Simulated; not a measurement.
# Ca7N2Cd3, a composed functional: a self-consistent calculation at fixed positions

Program: an electronic-structure code (development build), plane waves with its own PAW datasets. The cell is a known structure type with other elements put in, then strained and with its atoms displaced. It was generated, and needn't be a real material.

## Input

Lengths are in Å, energies in eV and positions fractional. Keys for the starting density, mixing and convergence are left out.

```yaml
crystal:
  lattice:
    - [4.557314, 0.036479, 0.055556]
    - [2.18649, -11.865167, 0.02349]
    - [-0.055329, -0.00169, -4.806003]
  atoms:
    - { symbol: Ca, position: [0.017196, 0.003113, 0.995851] }
    - { symbol: "N", position: [0.131684, 0.784937, 0.042428] }
    - { symbol: "N", position: [0.907494, 0.188333, 0.999145] }
    - { symbol: Ca, position: [0.42241, 0.190642, 0.003933] }
    - { symbol: Ca, position: [0.634732, 0.800486, 0.988981] }
    - { symbol: Ca, position: [0.210009, 0.608996, 0.017995] }
    - { symbol: Ca, position: [0.786414, 0.409253, 0.00823] }
    - { symbol: Cd, position: [0.325417, 0.397595, 0.538797] }
    - { symbol: Cd, position: [0.65176, 0.568562, 0.512611] }
    - { symbol: Cd, position: [0.541532, 0.006936, 0.523571] }
    - { symbol: Ca, position: [0.11158, 0.802345, 0.562059] }
    - { symbol: Ca, position: [0.900169, 0.193547, 0.4661] }
kpoints:
  mp_grid: { grid: [4, 2, 4], shift: [0.0, 0.0, 0.0] }
magnetization:
  spin_polarized: false
scf:
  occupations: { method: fermi_dirac, width: 0.0545 }
  lower_state_search: "off"
hamiltonian:
  pseudopotentials: { kind: paw }
  xc:
    exchange: { pbe: { weight: 1.0, kappa: 0.785, mu: 0.1502 } }
    correlation: pbesol
basis:
  ecutwfc: 420
```

## Result

- Free energy: -37994.7438 eV per cell, -3166.2287 eV per atom (its zero depends on the PAW datasets)
- Energy extrapolated to zero smearing: -37994.7061 eV per cell
- Valence electrons: 140
- k-points at the start of the run: 20
- Spin: not polarised

Electrons near each atom are the smooth valence density's integral over a sphere (radii in Å: Ca 1.40, N 1.02, Cd 1.40). The spheres may overlap, only waves up to 11 Å⁻¹ are summed, and the values aren't ionic charges.

| Atom | Electrons |
|---|---|
| Ca 1 | 8.70 |
| N 2 | 4.86 |
| N 3 | 4.84 |
| Ca 4 | 8.74 |
| Ca 5 | 8.70 |
| Ca 6 | 8.76 |
| Ca 7 | 8.51 |
| Cd 8 | 18.83 |
| Cd 9 | 18.84 |
| Cd 10 | 18.86 |
| Ca 11 | 8.62 |
| Ca 12 | 8.66 |

Long-wave Fourier components of the smooth valence density, as its integral over the cell times exp(-iG·r), in electrons:

| h k l | d, Å | Re | Im |
|---|---|---|---|
| 0 1 0 | 11.882 | -3.88 | -3.20 |
| 0 2 0 | 5.941 | 14.6 | -1.31 |
| 0 0 1 | 4.805 | -17.5 | 7.32 |
| 1 0 0 | 4.488 | -15.4 | 3.07 |
| 1 1 0 | 4.462 | 4.96 | 5.15 |
| 0 1 1 | 4.455 | 8.59 | 3.92 |
| 0 1 -1 | 4.454 | 11.2 | 5.09 |
| 1 -1 0 | 3.977 | 5.55 | 1.16 |
| 0 3 0 | 3.961 | -2.23 | -5.86 |
| 1 2 0 | 3.923 | -6.63 | 9.57 |
| 0 2 1 | 3.737 | -30.8 | 0.35 |
| 0 2 -1 | 3.735 | -20.3 | -7.19 |
| 1 0 -1 | 3.319 | 22.1 | 2.10 |
| 1 -2 0 | 3.315 | -32.1 | 7.76 |

This state isn't known to be the ground state.
